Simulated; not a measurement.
# Be8C2, a composed functional: a self-consistent calculation at fixed positions

Program: an electronic-structure code (development build), plane waves with its own PAW datasets. The cell is a known structure type with other elements put in, then strained and with its atoms displaced. It was generated, and needn't be a real material.

## Input

Lengths are in Å, energies in eV and positions fractional. Keys for the starting density, mixing and convergence are left out.

```yaml
crystal:
  lattice:
    - [3.512976, 0.072753, -0.06943]
    - [0.072753, 3.245359, -0.004907]
    - [-0.14529, -0.010269, 7.067388]
  atoms:
    - { symbol: Be, position: [0.943325, 0.038859, 0.019593] }
    - { symbol: Be, position: [0.50045, 0.504135, 0.011636] }
    - { symbol: Be, position: [0.010956, 0.484548, 0.48183] }
    - { symbol: Be, position: [0.409166, 0.017038, 0.535414] }
    - { symbol: C, position: [0.987219, 0.506196, 0.177884] }
    - { symbol: C, position: [0.442477, 0.003231, 0.848804] }
    - { symbol: Be, position: [0.027734, 0.007505, 0.294228] }
    - { symbol: Be, position: [0.533735, 0.55781, 0.326361] }
    - { symbol: Be, position: [0.458966, 0.54696, 0.673779] }
    - { symbol: Be, position: [0.044204, 0.974618, 0.691096] }
kpoints:
  mp_grid: { grid: [5, 6, 3], shift: [0.5, 0.5, 0.0] }
magnetization:
  spin_polarized: false
scf:
  occupations: { method: cold, width: 0.0903 }
  lower_state_search: "off"
hamiltonian:
  pseudopotentials: { kind: paw }
  xc: { exchange: r2scan, correlation: pbesol }
basis:
  ecutwfc: 500
```

## Result

- Free energy: -1250.5214 eV per cell, -125.0521 eV per atom (its zero depends on the PAW datasets)
- Energy extrapolated to zero smearing: -1250.5207 eV per cell
- Valence electrons: 24
- k-points at the start of the run: 45
- Spin: not polarised

Electrons near each atom are the smooth valence density's integral over a sphere (radii in Å: Be 1.31, C 1.06). The spheres may overlap, only waves up to 11 Å⁻¹ are summed, and the values aren't ionic charges.

| Atom | Electrons |
|---|---|
| Be 1 | 2.35 |
| Be 2 | 2.25 |
| Be 3 | 2.66 |
| Be 4 | 2.84 |
| C 5 | 3.98 |
| C 6 | 3.87 |
| Be 7 | 2.82 |
| Be 8 | 2.39 |
| Be 9 | 2.65 |
| Be 10 | 2.68 |

Long-wave Fourier components of the smooth valence density, as its integral over the cell times exp(-iG·r), in electrons:

| h k l | d, Å | Re | Im |
|---|---|---|---|
| 0 0 1 | 7.063 | 1.03 | -0.46 |
| 0 0 2 | 3.532 | -1.49 | -0.22 |
| 1 0 0 | 3.508 | 0.23 | -1.61 |
| 0 1 0 | 3.243 | 0.12 | 0.32 |
| 1 0 -1 | 3.194 | -1.73 | 4.97 |
| 1 0 1 | 3.093 | 1.18 | -3.90 |
| 0 1 -1 | 2.949 | 0.48 | -4.27 |
| 0 1 1 | 2.945 | 0.45 | 3.84 |
| 1 0 -2 | 2.541 | -1.24 | 3.56 |
| 1 0 2 | 2.440 | -0.23 | -3.06 |
| 1 1 0 | 2.434 | -2.60 | -1.33 |
| 0 1 -2 | 2.391 | 0.21 | -3.32 |
| 0 1 2 | 2.387 | 0.47 | 2.75 |
| 0 0 3 | 2.354 | -2.63 | 1.06 |

This state isn't known to be the ground state.
